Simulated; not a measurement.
# As4Pt12, PBE: a self-consistent calculation at fixed positions

Program: an electronic-structure code (development build), plane waves with its own PAW datasets. The cell is a known structure type with other elements put in, at an estimated volume. It was generated, and needn't be a real material.

## Input

Lengths are in Å, energies in eV and positions fractional. Keys for the starting density, mixing and convergence are left out.

```yaml
crystal:
  lattice:
    - [5.557667, 0.0, 0.0]
    - [0.0, 5.557667, 0.0]
    - [0.0, 0.0, 8.00902]
  atoms:
    - { symbol: As, position: [0.0, 0.5, 0.258] }
    - { symbol: As, position: [0.5, 0.0, 0.258] }
    - { symbol: As, position: [0.5, 0.0, 0.742] }
    - { symbol: As, position: [0.0, 0.5, 0.742] }
    - { symbol: Pt, position: [0.231, 0.731, 0.0] }
    - { symbol: Pt, position: [0.269, 0.231, 0.0] }
    - { symbol: Pt, position: [0.769, 0.269, 0.0] }
    - { symbol: Pt, position: [0.731, 0.769, 0.0] }
    - { symbol: Pt, position: [0.0, 0.0, 0.251] }
    - { symbol: Pt, position: [0.5, 0.5, 0.749] }
    - { symbol: Pt, position: [0.0, 0.0, 0.749] }
    - { symbol: Pt, position: [0.5, 0.5, 0.251] }
    - { symbol: Pt, position: [0.29, 0.79, 0.5] }
    - { symbol: Pt, position: [0.21, 0.29, 0.5] }
    - { symbol: Pt, position: [0.71, 0.21, 0.5] }
    - { symbol: Pt, position: [0.79, 0.71, 0.5] }
kpoints:
  mp_grid: { grid: [3, 3, 3], shift: [0.5, 0.5, 0.5] }
magnetization:
  spin_polarized: false
scf:
  occupations: { method: fermi_dirac }
  lower_state_search: "off"
hamiltonian:
  pseudopotentials: { kind: paw }
  xc: pbe
basis:
  ecutwfc: 420
```

## Result

- Free energy: -169700.1991 eV per cell, -10606.2624 eV per atom (its zero depends on the PAW datasets)
- Energy extrapolated to zero smearing: -169699.9719 eV per cell
- Valence electrons: 276
- k-points at the start of the run: 6
- Spin: not polarised

Electrons near each atom are the smooth valence density's integral over a sphere (radii in Å: As 1.40, Pt 1.40). The spheres may overlap, only waves up to 11 Å⁻¹ are summed, and the values aren't ionic charges.

| Atom | Electrons |
|---|---|
| As 1 | 14.12 |
| As 2 | 14.12 |
| As 3 | 14.12 |
| As 4 | 14.12 |
| Pt 5 | 17.03 |
| Pt 6 | 17.03 |
| Pt 7 | 17.03 |
| Pt 8 | 17.03 |
| Pt 9 | 17.06 |
| Pt 10 | 17.06 |
| Pt 11 | 17.06 |
| Pt 12 | 17.06 |
| Pt 13 | 17.13 |
| Pt 14 | 17.13 |
| Pt 15 | 17.13 |
| Pt 16 | 17.13 |

Long-wave Fourier components of the smooth valence density, as its integral over the cell times exp(-iG·r), in electrons:

| h k l | d, Å | Re | Im |
|---|---|---|---|
| 0 0 1 | 8.009 | -3.19 | 0.00 |
| 0 0 2 | 4.005 | 7.32 | 0.00 |
| 1 1 0 | 3.930 | 2.88 | 0.00 |
| 1 -1 0 | 3.930 | 2.88 | 0.00 |
| 1 1 1 | 3.528 | 4.23 | 0.00 |
| 1 1 -1 | 3.528 | 4.23 | 0.00 |
| 1 -1 1 | 3.528 | 4.23 | 0.00 |
| 1 -1 -1 | 3.528 | 4.23 | 0.00 |
| 1 1 2 | 2.805 | -5.87 | 0.00 |
| 1 1 -2 | 2.805 | -5.87 | 0.00 |
| 1 -1 2 | 2.805 | -5.87 | 0.00 |
| 1 -1 -2 | 2.805 | -5.87 | 0.00 |
| 0 2 0 | 2.779 | 3.75 | 0.00 |
| 2 0 0 | 2.779 | 3.75 | 0.00 |

This state isn't known to be the ground state.
